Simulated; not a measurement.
# Lu4Ru4B8, a composed functional: a self-consistent calculation at fixed positions

Program: an electronic-structure code (development build), plane waves with its own PAW datasets. The cell matches entry 1510751 of the Crystallography Open Database, at 0.994 times its volume per atom.

## Input

Lengths are in Å, energies in eV and positions fractional. Keys for the starting density, mixing and convergence are left out.

```yaml
crystal:
  lattice:
    - [5.797041, 0.0, 0.0]
    - [0.0, 5.218235, 0.0]
    - [0.0, 0.0, 6.271064]
  atoms:
    - { symbol: Lu, position: [0.0105, 0.25, 0.1648] }
    - { symbol: Lu, position: [0.4895, 0.75, 0.6648] }
    - { symbol: Lu, position: [0.5105, 0.25, 0.3352] }
    - { symbol: Lu, position: [0.9895, 0.75, 0.8352] }
    - { symbol: Ru, position: [0.1816, 0.25, 0.6824] }
    - { symbol: Ru, position: [0.3184, 0.75, 0.1824] }
    - { symbol: Ru, position: [0.6816, 0.25, 0.8176] }
    - { symbol: Ru, position: [0.8184, 0.75, 0.3176] }
    - { symbol: B, position: [0.358, 0.084, 0.964] }
    - { symbol: B, position: [0.142, 0.916, 0.464] }
    - { symbol: B, position: [0.858, 0.416, 0.536] }
    - { symbol: B, position: [0.642, 0.584, 0.036] }
    - { symbol: B, position: [0.642, 0.916, 0.036] }
    - { symbol: B, position: [0.858, 0.084, 0.536] }
    - { symbol: B, position: [0.142, 0.584, 0.464] }
    - { symbol: B, position: [0.358, 0.416, 0.964] }
kpoints:
  mp_grid: { grid: [3, 4, 3], shift: [0.0, 0.5, 0.0] }
magnetization:
  spin_polarized: false
scf:
  occupations: { method: fermi_dirac }
  lower_state_search: "off"
hamiltonian:
  pseudopotentials: { kind: paw }
  xc: { exchange: { rpbe: 0.28, pbe: 0.72 }, correlation: pbe }
basis:
  ecutwfc: 420
```

## Result

- Free energy: -83726.3526 eV per cell, -5232.8970 eV per atom (its zero depends on the PAW datasets)
- Energy extrapolated to zero smearing: -83726.1984 eV per cell
- Valence electrons: 188
- k-points at the start of the run: 8
- Spin: not polarised

Electrons near each atom are the smooth valence density's integral over a sphere (radii in Å: Lu 1.40, Ru 1.40, B 1.15). The spheres may overlap, only waves up to 11 Å⁻¹ are summed, and the values aren't ionic charges.

| Atom | Electrons |
|---|---|
| Lu 1 | 23.16 |
| Lu 2 | 23.16 |
| Lu 3 | 23.16 |
| Lu 4 | 23.16 |
| Ru 5 | 15.53 |
| Ru 6 | 15.53 |
| Ru 7 | 15.53 |
| Ru 8 | 15.53 |
| B 9 | 3.22 |
| B 10 | 3.22 |
| B 11 | 3.22 |
| B 12 | 3.22 |
| B 13 | 3.22 |
| B 14 | 3.22 |
| B 15 | 3.22 |
| B 16 | 3.22 |

Long-wave Fourier components of the smooth valence density, as its integral over the cell times exp(-iG·r), in electrons:

| h k l | d, Å | Re | Im |
|---|---|---|---|
| 1 0 1 | 4.257 | 22.9 | 0.00 |
| 1 0 -1 | 4.257 | 22.9 | 0.00 |
| 0 1 1 | 4.011 | -23.1 | 0.00 |
| 0 1 -1 | 4.011 | 23.1 | 0.00 |
| 1 1 1 | 3.299 | 8.27 | 0.00 |
| 1 1 -1 | 3.299 | 8.27 | 0.00 |
| 1 -1 1 | 3.299 | -8.27 | 0.00 |
| 1 -1 -1 | 3.299 | -8.27 | 0.00 |
| 0 0 2 | 3.135 | -49.6 | 0.00 |
| 2 0 0 | 2.898 | 39.9 | 0.00 |
| 1 0 2 | 2.758 | -24.9 | 0.00 |
| 1 0 -2 | 2.758 | 24.9 | 0.00 |
| 2 0 1 | 2.631 | 14.3 | 0.00 |
| 2 0 -1 | 2.631 | -14.3 | 0.00 |

This state isn't known to be the ground state.
